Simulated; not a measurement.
# PbTe, r2SCAN0: a self-consistent calculation at fixed positions

Program: an electronic-structure code (development build), plane waves with its own PAW datasets. The cell is strained, with displaced atoms. It was generated, and needn't be a real material.

## Input

Lengths are in Å, energies in eV and positions fractional. Keys for the starting density, mixing and convergence are left out.

```yaml
crystal:
  lattice:
    - [0.064872, 3.221495, 3.196008]
    - [3.2401, 0.028872, 3.232008]
    - [3.199613, 3.217008, 0.069359]
  atoms:
    - { symbol: Pb, position: [0.056257, 0.015376, 0.931736] }
    - { symbol: Te, position: [0.430336, 0.580076, 0.566332] }
kpoints:
  mp_grid: { grid: [3, 3, 3], shift: [0, 0, 0] }
magnetization:
  spin_polarized: false
scf:
  occupations: { method: fermi_dirac }
hamiltonian:
  pseudopotentials: { kind: paw }
  xc: r2scan0
basis:
  ecutwfc: 500
```

## Result

The hybrid ran on the mesh above. Its free energy and density were then corrected to a 5×5×5 mesh, by adding the change that an r2SCAN run showed between the two meshes.

- Free energy: -18913.3507 eV per cell, -9456.6753 eV per atom (its zero depends on the PAW datasets)
- Valence electrons: 30
- k-points at the start of the run: 14
- Spin: not polarised

Electrons near each atom are the smooth valence density's integral over a sphere (radii in Å: Pb 1.40, Te 1.40). The spheres may overlap, only waves up to 11 Å⁻¹ are summed, and the values aren't ionic charges.

| Atom | Electrons |
|---|---|
| Pb 1 | 12.05 |
| Te 2 | 14.26 |

Long-wave Fourier components of the smooth valence density, as its integral over the cell times exp(-iG·r), in electrons:

| h k l | d, Å | Re | Im |
|---|---|---|---|
| 1 1 1 | 3.747 | -0.82 | 4.95 |
| 0 1 0 | 3.702 | -0.76 | 4.44 |
| 1 0 0 | 3.646 | -1.55 | -7.67 |
| 0 0 1 | 3.639 | -1.89 | 8.07 |
| 1 0 1 | 3.205 | 17.9 | 0.81 |
| 0 1 1 | 3.186 | 13.5 | -5.44 |
| 1 1 0 | 3.178 | 17.0 | -4.09 |
| 1 2 1 | 2.288 | 9.17 | -6.54 |
| 2 1 1 | 2.268 | 11.9 | -2.26 |
| 1 1 2 | 2.268 | 9.17 | -3.41 |
| 1 -1 0 | 2.251 | 9.11 | 4.30 |
| 0 1 -1 | 2.245 | 11.4 | -3.22 |
| 1 0 -1 | 2.214 | 8.04 | 1.56 |
| 2 1 2 | 1.945 | -0.99 | 2.80 |

This state isn't known to be the ground state.
